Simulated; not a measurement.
# Si2Tb2F12, r2SCAN: a self-consistent calculation at fixed positions

Program: an electronic-structure code (development build), plane waves with its own PAW datasets. The cell is a known structure type with other elements put in, at an estimated volume. It was generated, and needn't be a real material.

## Input

Lengths are in Å, energies in eV and positions fractional. Keys for the starting density, mixing and convergence are left out.

```yaml
crystal:
  lattice:
    - [5.061191, 0.0, 0.0]
    - [0.0, 5.061191, 0.0]
    - [0.0, 0.0, 7.506869]
  atoms:
    - { symbol: Si, position: [0.0, 0.0, 0.5] }
    - { symbol: Si, position: [0.0, 0.0, 0.0] }
    - { symbol: Tb, position: [0.5, 0.5, 0.75] }
    - { symbol: Tb, position: [0.5, 0.5, 0.25] }
    - { symbol: F, position: [0.2, 0.262, 0.3224] }
    - { symbol: F, position: [0.738, 0.2, 0.8224] }
    - { symbol: F, position: [0.8, 0.738, 0.3224] }
    - { symbol: F, position: [0.262, 0.8, 0.8224] }
    - { symbol: F, position: [0.8, 0.738, 0.6776] }
    - { symbol: F, position: [0.262, 0.8, 0.1776] }
    - { symbol: F, position: [0.2, 0.262, 0.6776] }
    - { symbol: F, position: [0.738, 0.2, 0.1776] }
    - { symbol: F, position: [0.351, 0.693, 0.5] }
    - { symbol: F, position: [0.307, 0.351, 0.0] }
    - { symbol: F, position: [0.649, 0.307, 0.5] }
    - { symbol: F, position: [0.693, 0.649, 0.0] }
kpoints:
  mp_grid: { grid: [4, 4, 3], shift: [0.0, 0.0, 0.5] }
magnetization:
  spin_polarized: false
scf:
  occupations: { method: fermi_dirac }
  lower_state_search: standard
hamiltonian:
  pseudopotentials: { kind: paw }
  xc: r2scan
basis:
  ecutwfc: 500
```

## Result

- Free energy: -30907.7417 eV per cell, -1931.7339 eV per atom (its zero depends on the PAW datasets)
- Energy extrapolated to zero smearing: -30907.6515 eV per cell
- Valence electrons: 130
- k-points at the start of the run: 26 (the crystal's symmetry wasn't imposed)
- Spin: not polarised

Electrons near each atom are the smooth valence density's integral over a sphere (radii in Å: Si 1.40, Tb 1.40, F 0.96). The spheres may overlap, only waves up to 11 Å⁻¹ are summed, and the values aren't ionic charges.

| Atom | Electrons |
|---|---|
| Si 1 | 2.60 |
| Si 2 | 2.59 |
| Tb 3 | 17.40 |
| Tb 4 | 17.40 |
| F 5 | 6.76 |
| F 6 | 6.77 |
| F 7 | 6.76 |
| F 8 | 6.77 |
| F 9 | 6.76 |
| F 10 | 6.77 |
| F 11 | 6.76 |
| F 12 | 6.77 |
| F 13 | 6.75 |
| F 14 | 6.75 |
| F 15 | 6.75 |
| F 16 | 6.75 |

Long-wave Fourier components of the smooth valence density, as its integral over the cell times exp(-iG·r), in electrons:

| h k l | d, Å | Re | Im |
|---|---|---|---|
| 0 0 1 | 7.507 | 0.02 | 0.00 |
| 0 1 0 | 5.061 | -32.4 | 0.00 |
| 1 0 0 | 5.061 | -32.4 | 0.00 |
| 0 1 1 | 4.197 | 1.18 | 0.00 |
| 0 1 -1 | 4.197 | 1.18 | 0.00 |
| 1 0 1 | 4.197 | -1.22 | 0.00 |
| 1 0 -1 | 4.197 | -1.22 | 0.00 |
| 0 0 2 | 3.753 | -29.3 | 0.00 |
| 1 1 0 | 3.579 | 32.1 | 0.00 |
| 1 -1 0 | 3.579 | 32.1 | 0.00 |
| 1 1 1 | 3.231 | 1.81 | 0.00 |
| 1 1 -1 | 3.231 | 1.81 | 0.00 |
| 1 -1 1 | 3.231 | -1.77 | 0.00 |
| 1 -1 -1 | 3.231 | -1.77 | 0.00 |

This state isn't known to be the ground state.
